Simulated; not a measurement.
# Mn3HgN, r2SCAN: a self-consistent calculation at fixed positions

Program: an electronic-structure code (development build), plane waves with its own PAW datasets. The cell is a crystal's, with a point defect. It was generated, and needn't be a real material.

## Input

Lengths are in Å, energies in eV and positions fractional. Keys for the starting density, mixing and convergence are left out.

```yaml
crystal:
  lattice:
    - [4.064312, -0.004641, 0.009138]
    - [-0.004641, 4.044862, -0.000312]
    - [0.009138, -0.000312, 4.070862]
  atoms:
    - { symbol: Mn, position: [0.992765, 0.986075, 0.983691] }
    - { symbol: Mn, position: [0.079215, 0.490571, 0.457875] }
    - { symbol: Mn, position: [0.560284, 0.006824, 0.509325] }
    - { symbol: Hg, position: [0.538803, 0.522841, 0.000901] }
    - { symbol: "N", position: [0.472123, 0.511178, 0.447656] }
kpoints:
  mp_grid: { grid: [5, 5, 5], shift: [0.5, 0.5, 0.0] }
magnetization:
  spin_polarized: false
scf:
  occupations: { method: fermi_dirac }
  lower_state_search: "off"
hamiltonian:
  pseudopotentials: { kind: paw }
  xc: r2scan
basis:
  ecutwfc: 500
```

## Result

- Free energy: -25916.4841 eV per cell, -5183.2968 eV per atom (its zero depends on the PAW datasets)
- Energy extrapolated to zero smearing: -25916.3290 eV per cell
- Valence electrons: 70
- k-points at the start of the run: 63
- Spin: not polarised

Electrons near each atom are the smooth valence density's integral over a sphere (radii in Å: Mn 1.40, Hg 1.40, N 1.02). The spheres may overlap, only waves up to 11 Å⁻¹ are summed, and the values aren't ionic charges.

| Atom | Electrons |
|---|---|
| Mn 1 | 14.27 |
| Mn 2 | 15.41 |
| Mn 3 | 14.61 |
| Hg 4 | 19.20 |
| N 5 | 5.47 |

Long-wave Fourier components of the smooth valence density, as its integral over the cell times exp(-iG·r), in electrons:

| h k l | d, Å | Re | Im |
|---|---|---|---|
| 0 0 1 | 4.071 | -0.28 | -2.56 |
| 1 0 0 | 4.064 | -7.11 | 2.24 |
| 0 1 0 | 4.045 | -6.84 | 2.27 |
| 1 0 1 | 2.883 | 0.42 | 4.14 |
| 1 -1 0 | 2.870 | 7.03 | 7.95 |
| 1 0 -1 | 2.870 | 3.86 | 5.73 |
| 0 1 -1 | 2.869 | 0.89 | -1.98 |
| 0 1 1 | 2.869 | 0.61 | 8.79 |
| 1 1 0 | 2.864 | 5.91 | 5.69 |
| 1 -1 1 | 2.349 | 32.4 | -7.84 |
| 1 1 1 | 2.346 | 31.2 | -8.35 |
| 1 -1 -1 | 2.342 | 29.7 | -10.7 |
| 1 1 -1 | 2.339 | 29.6 | -11.5 |
| 0 0 2 | 2.035 | 31.3 | 5.74 |

This state isn't known to be the ground state.
